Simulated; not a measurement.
# BaF6Cr, r2SCAN: a self-consistent calculation at fixed positions

Program: an electronic-structure code (development build), plane waves with its own PAW datasets. The cell is disordered. It was generated, and needn't be a real material.

## Input

Lengths are in Å, energies in eV and positions fractional. Keys for the starting density, mixing and convergence are left out.

```yaml
crystal:
  lattice:
    - [4.314841, -0.216481, -0.276294]
    - [0.198536, 4.242018, 0.07436]
    - [0.631272, -0.60905, 6.083308]
  atoms:
    - { symbol: Ba, position: [0.274852, 0.896884, 0.13072] }
    - { symbol: F, position: [0.011659, 0.768535, 0.717359] }
    - { symbol: F, position: [0.863843, 0.157117, 0.750638] }
    - { symbol: F, position: [0.394996, 0.147854, 0.560389] }
    - { symbol: F, position: [0.315687, 0.58326, 0.54357] }
    - { symbol: F, position: [0.242144, 0.336955, 0.806224] }
    - { symbol: F, position: [0.707288, 0.524704, 0.860995] }
    - { symbol: Cr, position: [0.820815, 0.430564, 0.439093] }
kpoints:
  mp_grid: { grid: [4, 4, 3], shift: [0.5, 0.5, 0.5] }
magnetization:
  spin_polarized: false
scf:
  occupations: { method: fermi_dirac }
  lower_state_search: "off"
hamiltonian:
  pseudopotentials: { kind: paw }
  xc: r2scan
basis:
  ecutwfc: 500
```

## Result

- Free energy: -14189.5104 eV per cell, -1773.6888 eV per atom (its zero depends on the PAW datasets)
- Energy extrapolated to zero smearing: -14189.3576 eV per cell
- Valence electrons: 66
- k-points at the start of the run: 24
- Spin: not polarised

Electrons near each atom are the smooth valence density's integral over a sphere (radii in Å: Ba 1.40, F 0.96, Cr 1.40). The spheres may overlap, only waves up to 11 Å⁻¹ are summed, and the values aren't ionic charges.

| Atom | Electrons |
|---|---|
| Ba 1 | 7.29 |
| F 2 | 6.60 |
| F 3 | 6.56 |
| F 4 | 6.64 |
| F 5 | 6.66 |
| F 6 | 6.65 |
| F 7 | 6.61 |
| Cr 8 | 12.62 |

Long-wave Fourier components of the smooth valence density, as its integral over the cell times exp(-iG·r), in electrons:

| h k l | d, Å | Re | Im |
|---|---|---|---|
| 0 0 1 | 6.122 | -13.8 | 18.9 |
| 1 0 0 | 4.325 | 5.24 | -1.14 |
| 0 1 0 | 4.235 | -12.5 | -6.56 |
| 0 1 -1 | 3.615 | 3.14 | 7.69 |
| 1 0 1 | 3.608 | 0.17 | 3.61 |
| 1 0 -1 | 3.461 | -0.12 | -6.09 |
| 0 1 1 | 3.364 | 11.4 | 2.23 |
| 0 0 2 | 3.061 | -0.18 | 3.47 |
| 1 -1 0 | 3.027 | -4.69 | -10.4 |
| 1 1 0 | 3.024 | 2.82 | -5.96 |
| 1 -1 1 | 2.811 | 6.22 | 11.3 |
| 1 1 -1 | 2.738 | 9.34 | -1.80 |
| 1 1 1 | 2.686 | -8.80 | -0.71 |
| 1 -1 -1 | 2.626 | 9.90 | -5.43 |

This state isn't known to be the ground state.
